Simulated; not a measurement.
# W2C2F6, a composed functional: a self-consistent calculation at fixed positions

Program: an electronic-structure code (development build), plane waves with its own PAW datasets. The cell is a known structure type with other elements put in, at an estimated volume. It was generated, and needn't be a real material.

## Input

Lengths are in Å, energies in eV and positions fractional. Keys for the starting density, mixing and convergence are left out.

```yaml
crystal:
  lattice:
    - [2.44175844, 4.22924692, 0.0]
    - [-2.44175844, 4.22924692, 0.0]
    - [0.0, -2.81949794, 5.65356843]
  atoms:
    - { symbol: W, position: [0.0, 0.0, 0.0] }
    - { symbol: W, position: [0.5, 0.5, 0.5] }
    - { symbol: C, position: [0.25, 0.25, 0.75] }
    - { symbol: C, position: [0.75, 0.75, 0.25] }
    - { symbol: F, position: [0.5054, 0.9946, 0.75] }
    - { symbol: F, position: [0.25, 0.5054, 0.75] }
    - { symbol: F, position: [0.9946, 0.25, 0.75] }
    - { symbol: F, position: [0.4946, 0.0054, 0.25] }
    - { symbol: F, position: [0.75, 0.4946, 0.25] }
    - { symbol: F, position: [0.0054, 0.75, 0.25] }
kpoints:
  mp_grid: { grid: [5, 5, 3], shift: [0.5, 0.5, 0.0] }
magnetization:
  spin_polarized: false
scf:
  occupations: { method: fermi_dirac }
  lower_state_search: "off"
hamiltonian:
  pseudopotentials: { kind: paw }
  xc: { exchange: { rpw86: 0.15, pbe: 0.85 }, correlation: lyp }
basis:
  ecutwfc: 420
```

## Result

- Free energy: -26097.6561 eV per cell, -2609.7656 eV per atom (its zero depends on the PAW datasets)
- Energy extrapolated to zero smearing: -26097.4989 eV per cell
- Valence electrons: 78
- k-points at the start of the run: 24
- Spin: not polarised

Electrons near each atom are the smooth valence density's integral over a sphere (radii in Å: W 1.40, C 1.06, F 0.96). The spheres may overlap, only waves up to 11 Å⁻¹ are summed, and the values aren't ionic charges.

| Atom | Electrons |
|---|---|
| W 1 | 12.27 |
| W 2 | 12.27 |
| C 3 | 6.79 |
| C 4 | 6.79 |
| F 5 | 7.01 |
| F 6 | 7.01 |
| F 7 | 7.01 |
| F 8 | 7.01 |
| F 9 | 7.01 |
| F 10 | 7.01 |

Long-wave Fourier components of the smooth valence density, as its integral over the cell times exp(-iG·r), in electrons:

| h k l | d, Å | Re | Im |
|---|---|---|---|
| 0 1 -1 | 3.785 | 2.23 | 0.00 |
| 1 0 -1 | 3.785 | 2.23 | 0.00 |
| 1 1 0 | 3.785 | 2.23 | 0.00 |
| 0 1 1 | 2.994 | 28.6 | 0.00 |
| 1 1 -2 | 2.994 | 28.6 | 0.00 |
| 1 0 1 | 2.994 | 28.6 | 0.00 |
| 0 0 2 | 2.827 | -20.3 | 0.00 |
| 1 2 -1 | 2.442 | 4.83 | 0.00 |
| 1 -1 0 | 2.442 | 4.83 | 0.00 |
| 2 1 -1 | 2.442 | 4.83 | 0.00 |
| 1 2 -2 | 2.242 | 18.1 | 0.00 |
| 1 2 0 | 2.242 | -18.1 | 0.00 |
| 2 1 -2 | 2.242 | -18.1 | 0.00 |
| 1 -1 1 | 2.242 | -18.1 | 0.00 |

This state isn't known to be the ground state.
